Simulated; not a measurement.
# Mn3ZnN, r2SCANh: a self-consistent calculation at fixed positions

Program: an electronic-structure code (development build), plane waves with its own PAW datasets. The cell is strained, with displaced atoms. It was generated, and needn't be a real material.

## Input

Lengths are in Å, energies in eV and positions fractional. Keys for the starting density, mixing and convergence are left out.

```yaml
crystal:
  lattice:
    - [4.053581, 0.074976, 0.071672]
    - [0.074976, 3.968979, 0.034135]
    - [0.071672, 0.034135, 4.0092]
  atoms:
    - { symbol: Mn, position: [0.992883, 0.515777, 0.422754], spin: 4.5 }
    - { symbol: Mn, position: [0.485557, 0.992957, 0.520575], spin: 4.5 }
    - { symbol: Mn, position: [0.503945, 0.483047, 0.984054], spin: 4.5 }
    - { symbol: Zn, position: [0.047187, 0.994297, 0.005485] }
    - { symbol: "N", position: [0.449584, 0.49122, 0.479328] }
kpoints:
  mp_grid: { grid: [3, 3, 3], shift: [0, 0, 0] }
magnetization:
  spin_polarized: true
scf:
  occupations: { method: fermi_dirac }
hamiltonian:
  pseudopotentials: { kind: paw }
  xc: r2scanh
basis:
  ecutwfc: 500
```

## Result

The hybrid ran on the mesh above. Its free energy and density were then corrected to a 5×5×5 mesh, by adding the change that an r2SCAN run showed between the two meshes.

- Free energy: -15421.0164 eV per cell, -3084.2033 eV per atom (its zero depends on the PAW datasets)
- Valence electrons: 62
- k-points at the start of the run: 14
- Spin: collinear
- Total spin moment of the cell: about 3.5 μB

Electrons near each atom are the smooth valence density's integral over a sphere (radii in Å: Mn 1.40, Zn 1.40, N 1.02). The spheres may overlap, only waves up to 11 Å⁻¹ are summed, and the values aren't ionic charges. The spin moments are the program's own, from other spheres that don't overlap.

| Atom | Electrons | Spin moment, μB |
|---|---|---|
| Mn 1 | 14.67 | 3.29 |
| Mn 2 | 14.62 | 3.41 |
| Mn 3 | 14.58 | -3.42 |
| Zn 4 | 11.43 | -0.03 |
| N 5 | 5.15 | -0.04 |

Long-wave Fourier components of the smooth valence density, as its integral over the cell times exp(-iG·r), in electrons:

| h k l | d, Å | Re | Im |
|---|---|---|---|
| 1 0 0 | 4.050 | -6.45 | -4.39 |
| 0 0 1 | 4.007 | -4.77 | -3.71 |
| 0 1 0 | 3.966 | -6.09 | 0.57 |
| 1 0 1 | 2.900 | 2.11 | -7.54 |
| 1 1 0 | 2.888 | 1.00 | -0.88 |
| 0 1 1 | 2.842 | 0.89 | 3.20 |
| 1 0 -1 | 2.800 | 1.86 | 6.16 |
| 0 1 -1 | 2.796 | -0.12 | -6.91 |
| 1 -1 0 | 2.783 | 0.86 | -4.97 |
| 1 1 1 | 2.385 | 30.0 | 1.85 |
| 1 1 -1 | 2.303 | 28.5 | -4.55 |
| 1 -1 1 | 2.299 | 28.1 | 0.49 |
| 1 -1 -1 | 2.272 | 28.6 | -5.70 |
| 2 0 0 | 2.025 | 29.9 | -0.64 |

This state isn't known to be the ground state.
